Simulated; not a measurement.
# Li2O2Al2Pt, r2SCAN: a self-consistent calculation at fixed positions

Program: an electronic-structure code (development build), plane waves with its own PAW datasets. The cell is a stack of two films. It was generated, and needn't be a real material.

## Input

Lengths are in Å, energies in eV and positions fractional. Keys for the starting density, mixing and convergence are left out.

```yaml
crystal:
  lattice:
    - [3.820507, -0.009624, -0.003677]
    - [-1.918588, 3.302709, -0.027516]
    - [-0.007, -0.06453, 7.402142]
  atoms:
    - { symbol: Li, position: [0.326059, 0.188296, 0.268103] }
    - { symbol: O, position: [0.432587, 0.303777, 0.051604] }
    - { symbol: O, position: [0.709973, 0.912508, 0.202487] }
    - { symbol: Al, position: [0.357244, 0.420424, 0.710466] }
    - { symbol: Al, position: [0.992882, 0.76777, 0.445988] }
    - { symbol: Pt, position: [0.957684, 0.704271, 0.855567] }
    - { symbol: Li, position: [0.614978, 0.05468, 0.560259] }
kpoints:
  mp_grid: { grid: [6, 6, 3], shift: [0.5, 0.0, 0.5] }
magnetization:
  spin_polarized: false
scf:
  occupations: { method: fermi_dirac }
  lower_state_search: "off"
hamiltonian:
  pseudopotentials: { kind: paw }
  xc: r2scan
basis:
  ecutwfc: 500
```

## Result

- Free energy: -15158.7782 eV per cell, -2165.5397 eV per atom (its zero depends on the PAW datasets)
- Energy extrapolated to zero smearing: -15158.7279 eV per cell
- Valence electrons: 42
- k-points at the start of the run: 54
- Spin: not polarised

Electrons near each atom are the smooth valence density's integral over a sphere (radii in Å: Li 1.40, O 0.95, Al 1.40, Pt 1.40). The spheres may overlap, only waves up to 11 Å⁻¹ are summed, and the values aren't ionic charges.

| Atom | Electrons |
|---|---|
| Li 1 | 4.15 |
| O 2 | 5.44 |
| O 3 | 5.36 |
| Al 4 | 2.52 |
| Al 5 | 2.02 |
| Pt 6 | 16.93 |
| Li 7 | 3.35 |

Long-wave Fourier components of the smooth valence density, as its integral over the cell times exp(-iG·r), in electrons:

| h k l | d, Å | Re | Im |
|---|---|---|---|
| 0 0 1 | 7.401 | 11.8 | 5.39 |
| 0 0 2 | 3.701 | -4.07 | 5.58 |
| 1 -1 0 | 3.313 | 4.56 | -11.9 |
| 1 0 0 | 3.299 | 3.66 | 4.68 |
| 0 1 0 | 3.297 | 1.19 | 7.01 |
| 1 -1 1 | 3.032 | 14.2 | -12.3 |
| 0 1 -1 | 3.032 | 4.78 | 9.62 |
| 1 0 -1 | 3.025 | 3.87 | -10.2 |
| 1 -1 -1 | 3.016 | -5.40 | -4.56 |
| 1 0 1 | 3.001 | 2.78 | 11.0 |
| 0 1 1 | 2.993 | -12.4 | -2.68 |
| 0 1 -2 | 2.484 | 6.96 | -1.24 |
| 1 -1 2 | 2.477 | 8.50 | -2.44 |
| 1 0 -2 | 2.475 | -4.04 | -14.2 |

This state isn't known to be the ground state.
